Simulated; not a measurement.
# CuRe, r2SCAN with spin-orbit coupling: a self-consistent calculation at fixed positions

Program: an electronic-structure code (development build), plane waves with its own PAW datasets. The cell is a known structure type with other elements put in, at an estimated volume. It was generated, and needn't be a real material.

## Input

Lengths are in Å, energies in eV and positions fractional. Keys for the starting density, mixing and convergence are left out.

```yaml
crystal:
  lattice:
    - [0.0, 2.461487, 2.461487]
    - [2.461487, 0.0, 2.461487]
    - [2.461487, 2.461487, 0.0]
  atoms:
    - { symbol: Cu, position: [0.0, 0.0, 0.0] }
    - { symbol: Re, position: [0.25, 0.25, 0.25] }
kpoints:
  mp_grid: { grid: [6, 6, 6], shift: [0.0, 0.0, 0.0] }
magnetization:
  noncollinear: true
  spin_orbit: true
scf:
  occupations: { method: fermi_dirac }
hamiltonian:
  pseudopotentials: { kind: paw_fr }
  xc: r2scan
basis:
  ecutwfc: 500
```

## Result

- Free energy: -17480.1514 eV per cell, -8740.0757 eV per atom (its zero depends on the PAW datasets)
- Energy extrapolated to zero smearing: -17480.1432 eV per cell
- Valence electrons: 34
- k-points at the start of the run: 16
- Spin: spinor wavefunctions, with every site's spin moment under 0.01 μB

Electrons near each atom are the smooth valence density's integral over a sphere (radii in Å: Cu 1.40, Re 1.40). The spheres may overlap, only waves up to 11 Å⁻¹ are summed, and the values aren't ionic charges.

| Atom | Electrons |
|---|---|
| Cu 1 | 20.40 |
| Re 2 | 14.29 |

Long-wave Fourier components of the smooth valence density, as its integral over the cell times exp(-iG·r), in electrons:

| h k l | d, Å | Re | Im |
|---|---|---|---|
| 0 0 1 | 2.842 | 14.1 | -7.70 |
| 0 1 0 | 2.842 | 14.1 | -7.70 |
| 1 0 0 | 2.842 | 14.1 | -7.70 |
| 1 1 1 | 2.842 | 14.1 | 7.70 |
| 0 1 1 | 2.462 | 6.62 | 0.00 |
| 1 0 1 | 2.462 | 6.62 | 0.00 |
| 1 1 0 | 2.462 | 6.62 | 0.00 |
| 0 1 -1 | 1.740 | 13.4 | 0.00 |
| 1 0 -1 | 1.740 | 13.4 | 0.00 |
| 1 1 2 | 1.740 | 13.4 | 0.00 |
| 1 -1 0 | 1.740 | 13.4 | 0.00 |
| 1 2 1 | 1.740 | 13.4 | 0.00 |
| 2 1 1 | 1.740 | 13.4 | 0.00 |
| 0 1 2 | 1.484 | 8.33 | 2.19 |

This state isn't known to be the ground state.
